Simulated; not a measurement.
# Se2Pd2Na2, r2SCAN: a self-consistent calculation at fixed positions

Program: an electronic-structure code (development build), plane waves with its own PAW datasets. The cell is a known structure type with other elements put in, then strained and with its atoms displaced. It was generated, and needn't be a real material.

## Input

Lengths are in Å, energies in eV and positions fractional. Keys for the starting density, mixing and convergence are left out.

```yaml
crystal:
  lattice:
    - [4.348916, -0.04372, -0.00424]
    - [-2.212321, 3.632386, -0.034288]
    - [-0.007876, -0.078088, 7.841995]
  atoms:
    - { symbol: Se, position: [0.345602, 0.680933, 0.753024] }
    - { symbol: Se, position: [0.69007, 0.318769, 0.234178] }
    - { symbol: Pd, position: [0.26403, 0.651682, 0.242153] }
    - { symbol: Pd, position: [0.671813, 0.385679, 0.751424] }
    - { symbol: Na, position: [0.983743, 0.004395, 0.963615] }
    - { symbol: Na, position: [0.998102, 0.988393, 0.485043] }
kpoints:
  mp_grid: { grid: [5, 5, 3], shift: [0.5, 0.5, 0.0] }
magnetization:
  spin_polarized: false
scf:
  occupations: { method: fermi_dirac }
  lower_state_search: "off"
hamiltonian:
  pseudopotentials: { kind: paw }
  xc: r2scan
basis:
  ecutwfc: 500
```

## Result

- Free energy: -27907.9154 eV per cell, -4651.3192 eV per atom (its zero depends on the PAW datasets)
- Energy extrapolated to zero smearing: -27907.8499 eV per cell
- Valence electrons: 86
- k-points at the start of the run: 38
- Spin: not polarised

Electrons near each atom are the smooth valence density's integral over a sphere (radii in Å: Se 1.40, Pd 1.40, Na 1.40). The spheres may overlap, only waves up to 11 Å⁻¹ are summed, and the values aren't ionic charges.

| Atom | Electrons |
|---|---|
| Se 1 | 15.25 |
| Se 2 | 15.45 |
| Pd 3 | 17.57 |
| Pd 4 | 17.41 |
| Na 5 | 8.32 |
| Na 6 | 8.27 |

Long-wave Fourier components of the smooth valence density, as its integral over the cell times exp(-iG·r), in electrons:

| h k l | d, Å | Re | Im |
|---|---|---|---|
| 0 0 1 | 7.841 | 2.58 | 1.22 |
| 0 0 2 | 3.920 | -38.6 | 1.51 |
| 1 -1 0 | 3.759 | -13.9 | -2.27 |
| 1 0 0 | 3.691 | -4.64 | 0.54 |
| 0 1 0 | 3.609 | -13.7 | 2.42 |
| 1 -1 1 | 3.401 | 0.30 | 10.8 |
| 1 -1 -1 | 3.378 | -3.49 | -8.85 |
| 1 0 -1 | 3.356 | 2.70 | 7.31 |
| 1 0 1 | 3.324 | -4.34 | -5.31 |
| 0 1 -1 | 3.304 | 1.26 | 0.22 |
| 0 1 1 | 3.254 | -3.54 | -2.40 |
| 1 -1 2 | 2.725 | 33.3 | 8.36 |
| 1 0 -2 | 2.704 | 26.5 | -3.55 |
| 1 -1 -2 | 2.702 | 35.5 | -3.50 |

This state isn't known to be the ground state.
